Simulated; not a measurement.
# SiCs2S6Se, PBE: a self-consistent calculation at fixed positions

Program: an electronic-structure code (development build), plane waves with its own PAW datasets. The cell is a crystal's, with a point defect. It was generated, and needn't be a real material.

## Input

Lengths are in Å, energies in eV and positions fractional. Keys for the starting density, mixing and convergence are left out.

```yaml
crystal:
  lattice:
    - [-0.077574, 5.179419, 5.16291]
    - [5.108454, -0.034836, 5.120172]
    - [5.061424, 5.089651, 0.012194]
  atoms:
    - { symbol: Si, position: [0.039984, 0.01245, 0.97231] }
    - { symbol: Cs, position: [0.244676, 0.269264, 0.222633] }
    - { symbol: Cs, position: [0.793099, 0.738041, 0.72853] }
    - { symbol: S, position: [0.790765, 0.21569, 0.22105] }
    - { symbol: S, position: [0.240878, 0.764266, 0.197836] }
    - { symbol: S, position: [0.211744, 0.78209, 0.775974] }
    - { symbol: S, position: [0.791378, 0.217078, 0.786266] }
    - { symbol: S, position: [0.166469, 0.227248, 0.800757] }
    - { symbol: S, position: [0.773455, 0.81995, 0.233577] }
    - { symbol: Se, position: [0.347607, 0.667639, 0.530649] }
kpoints:
  mp_grid: { grid: [3, 3, 3], shift: [0.0, 0.0, 0.5] }
magnetization:
  spin_polarized: false
scf:
  occupations: { method: fermi_dirac }
  lower_state_search: "off"
hamiltonian:
  pseudopotentials: { kind: paw }
  xc: pbe
basis:
  ecutwfc: 420
```

## Result

- Free energy: -22857.5131 eV per cell, -2285.7513 eV per atom (its zero depends on the PAW datasets)
- Energy extrapolated to zero smearing: -22857.3715 eV per cell
- Valence electrons: 74
- k-points at the start of the run: 14
- Spin: not polarised

Electrons near each atom are the smooth valence density's integral over a sphere (radii in Å: Si 1.40, Cs 1.40, S 1.32, Se 1.40). The spheres may overlap, only waves up to 11 Å⁻¹ are summed, and the values aren't ionic charges.

| Atom | Electrons |
|---|---|
| Si 1 | 4.79 |
| Cs 2 | 6.71 |
| Cs 3 | 6.71 |
| S 4 | 5.11 |
| S 5 | 5.27 |
| S 6 | 5.78 |
| S 7 | 5.15 |
| S 8 | 5.65 |
| S 9 | 5.08 |
| Se 10 | 15.26 |

Long-wave Fourier components of the smooth valence density, as its integral over the cell times exp(-iG·r), in electrons:

| h k l | d, Å | Re | Im |
|---|---|---|---|
| 1 0 0 | 6.012 | 3.68 | -12.0 |
| 0 1 0 | 5.946 | 0.75 | 11.6 |
| 1 1 1 | 5.893 | -3.75 | 3.21 |
| 0 0 1 | 5.874 | -4.54 | 3.07 |
| 1 0 1 | 5.151 | 10.4 | 10.0 |
| 1 1 0 | 5.135 | 15.0 | -1.16 |
| 0 1 1 | 5.122 | 4.55 | -15.7 |
| 1 -1 0 | 3.677 | -1.55 | 13.3 |
| 2 1 1 | 3.656 | 14.5 | 5.87 |
| 1 0 -1 | 3.637 | 9.10 | 5.39 |
| 0 1 -1 | 3.618 | 11.9 | -10.8 |
| 1 2 1 | 3.616 | 7.63 | -10.8 |
| 1 1 2 | 3.589 | 14.5 | -5.83 |
| 2 0 1 | 3.135 | 1.78 | -10.2 |

This state isn't known to be the ground state.
